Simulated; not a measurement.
# Cl6Ga2, PBE: a self-consistent calculation at fixed positions

Program: an electronic-structure code (development build), plane waves with its own PAW datasets. The cell is a crystal's, with a point defect. It was generated, and needn't be a real material.

## Input

Lengths are in Å, energies in eV and positions fractional. Keys for the starting density, mixing and convergence are left out.

```yaml
crystal:
  lattice:
    - [-0.022583, 6.749335, 0.065626]
    - [5.560547, -3.394348, -0.087907]
    - [-1.687198, 3.325981, -5.508537]
  atoms:
    - { symbol: Cl, position: [0.734617, 0.998427, 0.004765] }
    - { symbol: Cl, position: [0.261567, 0.999315, 0.999352] }
    - { symbol: Cl, position: [0.306292, 0.176911, 0.559457] }
    - { symbol: Cl, position: [0.697947, 0.82891, 0.441403] }
    - { symbol: Cl, position: [0.178134, 0.542911, 0.191214] }
    - { symbol: Ga, position: [0.813601, 0.453058, 0.813942] }
    - { symbol: Ga, position: [0.328691, 0.911641, 0.231607] }
    - { symbol: Cl, position: [0.659015, 0.079952, 0.771328] }
kpoints:
  mp_grid: { grid: [4, 4, 3], shift: [0.5, 0.0, 0.0] }
magnetization:
  spin_polarized: false
scf:
  occupations: { method: methfessel_paxton, width: 0.1456 }
  lower_state_search: "off"
hamiltonian:
  pseudopotentials: { kind: paw }
  xc: pbe
total_charge: 1
basis:
  ecutwfc: 420
```

## Result

- Free energy: -14045.1078 eV per cell, -1755.6385 eV per atom (its zero depends on the PAW datasets)
- Energy extrapolated to zero smearing: -14045.1029 eV per cell
- Valence electrons: 67
- k-points at the start of the run: 24
- Spin: not polarised

Electrons near each atom are the smooth valence density's integral over a sphere (radii in Å: Cl 1.28, Ga 1.40). The spheres may overlap, only waves up to 11 Å⁻¹ are summed, and the values aren't ionic charges.

| Atom | Electrons |
|---|---|
| Cl 1 | 6.23 |
| Cl 2 | 6.29 |
| Cl 3 | 6.28 |
| Cl 4 | 6.14 |
| Cl 5 | 6.32 |
| Ga 6 | 11.86 |
| Ga 7 | 12.90 |
| Cl 8 | 6.64 |

Long-wave Fourier components of the smooth valence density, as its integral over the cell times exp(-iG·r), in electrons:

| h k l | d, Å | Re | Im |
|---|---|---|---|
| 0 0 1 | 5.557 | 9.20 | -0.86 |
| 1 0 0 | 5.427 | -6.14 | -0.29 |
| 1 -1 1 | 5.398 | -7.05 | -0.13 |
| 0 1 0 | 5.327 | 14.4 | 1.45 |
| 1 -1 0 | 4.837 | -18.0 | -7.31 |
| 1 0 1 | 4.743 | -19.6 | 5.65 |
| 0 1 -1 | 4.532 | -13.7 | 9.46 |
| 0 1 1 | 3.399 | 14.0 | -9.59 |
| 2 -1 1 | 3.374 | 26.7 | 1.62 |
| 1 0 -1 | 3.367 | 23.3 | -2.51 |
| 1 -1 2 | 3.321 | 22.8 | 3.94 |
| 1 -2 1 | 3.251 | -11.7 | 10.7 |
| 1 1 0 | 3.234 | -9.41 | -10.8 |
| 1 -1 -1 | 2.937 | -13.9 | -3.75 |

This state isn't known to be the ground state.
